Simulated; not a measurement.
# O2HgRb2, r2SCAN: a self-consistent calculation at fixed positions

Program: an electronic-structure code (development build), plane waves with its own PAW datasets. The cell is a known structure type with other elements put in, at an estimated volume. It was generated, and needn't be a real material.

## Input

Lengths are in Å, energies in eV and positions fractional. Keys for the starting density, mixing and convergence are left out.

```yaml
crystal:
  lattice:
    - [0.0, 4.251475, 0.0]
    - [4.251475, 0.0, 0.0]
    - [2.125738, 2.125738, -7.090679]
  atoms:
    - { symbol: O, position: [0.136, 0.136, 0.728] }
    - { symbol: O, position: [0.864, 0.864, 0.272] }
    - { symbol: Hg, position: [0.0, 0.0, 0.0] }
    - { symbol: Rb, position: [0.343, 0.343, 0.314] }
    - { symbol: Rb, position: [0.657, 0.657, 0.686] }
kpoints:
  mp_grid: { grid: [5, 5, 3], shift: [0.0, 0.0, 0.0] }
magnetization:
  spin_polarized: false
scf:
  occupations: { method: fermi_dirac }
  lower_state_search: "off"
hamiltonian:
  pseudopotentials: { kind: paw }
  xc: r2scan
basis:
  ecutwfc: 500
```

## Result

- Free energy: -21521.4448 eV per cell, -4304.2890 eV per atom (its zero depends on the PAW datasets)
- Energy extrapolated to zero smearing: -21521.4448 eV per cell
- Valence electrons: 50
- k-points at the start of the run: 24
- Spin: not polarised

Electrons near each atom are the smooth valence density's integral over a sphere (radii in Å: O 0.95, Hg 1.40, Rb 1.40). The spheres may overlap, only waves up to 11 Å⁻¹ are summed, and the values aren't ionic charges.

| Atom | Electrons |
|---|---|
| O 1 | 5.62 |
| O 2 | 5.62 |
| Hg 3 | 19.00 |
| Rb 4 | 7.47 |
| Rb 5 | 7.47 |

Long-wave Fourier components of the smooth valence density, as its integral over the cell times exp(-iG·r), in electrons:

| h k l | d, Å | Re | Im |
|---|---|---|---|
| 0 0 1 | 7.091 | 10.5 | 0.00 |
| 0 1 0 | 4.072 | 15.9 | 0.00 |
| 0 1 1 | 4.072 | 15.9 | 0.00 |
| 1 0 0 | 4.072 | 15.9 | 0.00 |
| 1 0 1 | 4.072 | 15.9 | 0.00 |
| 0 0 2 | 3.545 | -2.88 | 0.00 |
| 0 1 -1 | 3.161 | 13.8 | 0.00 |
| 1 0 -1 | 3.161 | 13.8 | 0.00 |
| 0 1 2 | 3.161 | 13.8 | 0.00 |
| 1 0 2 | 3.161 | 13.8 | 0.00 |
| 1 1 1 | 3.006 | 29.9 | 0.00 |
| 1 -1 0 | 3.006 | 29.9 | 0.00 |
| 1 1 0 | 2.768 | 7.43 | 0.00 |
| 1 1 2 | 2.768 | 7.43 | 0.00 |

This state isn't known to be the ground state.
